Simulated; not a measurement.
# BrNC7H4, PBE: a self-consistent calculation at fixed positions

Program: an electronic-structure code (development build), plane waves with its own PAW datasets. The cell is strained, with displaced atoms. It was generated, and needn't be a real material.

## Input

Lengths are in Å, energies in eV and positions fractional. Keys for the starting density, mixing and convergence are left out.

```yaml
crystal:
  lattice:
    - [4.850846, 4.428823, 0.009303]
    - [4.726878, -4.290708, 0.017277]
    - [0.011026, 0.004181, -4.164465]
  atoms:
    - { symbol: Br, position: [0.249954, 0.258222, 0.984589] }
    - { symbol: "N", position: [0.582757, 0.584235, 0.184909] }
    - { symbol: C, position: [0.078353, 0.087825, 0.792723] }
    - { symbol: C, position: [0.162045, 0.883116, 0.700934] }
    - { symbol: C, position: [0.87381, 0.163743, 0.721129] }
    - { symbol: H, position: [0.33495, 0.832689, 0.777756] }
    - { symbol: H, position: [0.827917, 0.316816, 0.772004] }
    - { symbol: C, position: [0.048839, 0.750178, 0.563976] }
    - { symbol: C, position: [0.75447, 0.033116, 0.554854] }
    - { symbol: H, position: [0.092476, 0.59518, 0.483097] }
    - { symbol: H, position: [0.596408, 0.103007, 0.492305] }
    - { symbol: C, position: [0.821331, 0.831085, 0.46318] }
    - { symbol: C, position: [0.691188, 0.682916, 0.299714] }
kpoints:
  mp_grid: { grid: [3, 3, 4], shift: [0.5, 0.5, 0.0] }
magnetization:
  spin_polarized: false
scf:
  occupations: { method: methfessel_paxton, width: 0.0107 }
  lower_state_search: "off"
hamiltonian:
  pseudopotentials: { kind: paw }
  xc: pbe
basis:
  ecutwfc: 420
```

## Result

- Free energy: -4984.6673 eV per cell, -383.4359 eV per atom (its zero depends on the PAW datasets)
- Energy extrapolated to zero smearing: -4984.6673 eV per cell
- Valence electrons: 44
- k-points at the start of the run: 19
- Spin: not polarised

Electrons near each atom are the smooth valence density's integral over a sphere (radii in Å: Br 1.40, N 1.02, C 1.06, H 0.66). The spheres may overlap, only waves up to 11 Å⁻¹ are summed, and the values aren't ionic charges.

| Atom | Electrons |
|---|---|
| Br 1 | 6.31 |
| N 2 | 5.41 |
| C 3 | 4.53 |
| C 4 | 4.71 |
| C 5 | 4.76 |
| H 6 | 0.75 |
| H 7 | 0.96 |
| C 8 | 4.58 |
| C 9 | 4.70 |
| H 10 | 0.91 |
| H 11 | 0.83 |
| C 12 | 4.47 |
| C 13 | 5.06 |

Long-wave Fourier components of the smooth valence density, as its integral over the cell times exp(-iG·r), in electrons:

| h k l | d, Å | Re | Im |
|---|---|---|---|
| 1 0 0 | 6.540 | 7.13 | 3.30 |
| 0 1 0 | 6.356 | 6.91 | 3.06 |
| 1 1 0 | 4.787 | 3.22 | -1.10 |
| 1 -1 0 | 4.358 | 11.8 | 0.58 |
| 0 0 1 | 4.165 | -5.26 | 5.43 |
| 1 0 1 | 3.515 | 0.98 | 2.35 |
| 1 0 -1 | 3.510 | -10.5 | -17.6 |
| 0 1 -1 | 3.486 | -11.0 | -18.1 |
| 0 1 1 | 3.481 | 0.78 | 1.88 |
| 2 0 0 | 3.270 | -5.24 | -6.05 |
| 0 2 0 | 3.178 | -4.59 | -5.57 |
| 1 1 -1 | 3.142 | -0.61 | -15.3 |
| 1 1 1 | 3.142 | -3.41 | -1.51 |
| 2 1 0 | 3.025 | 1.64 | 4.43 |

This state isn't known to be the ground state.
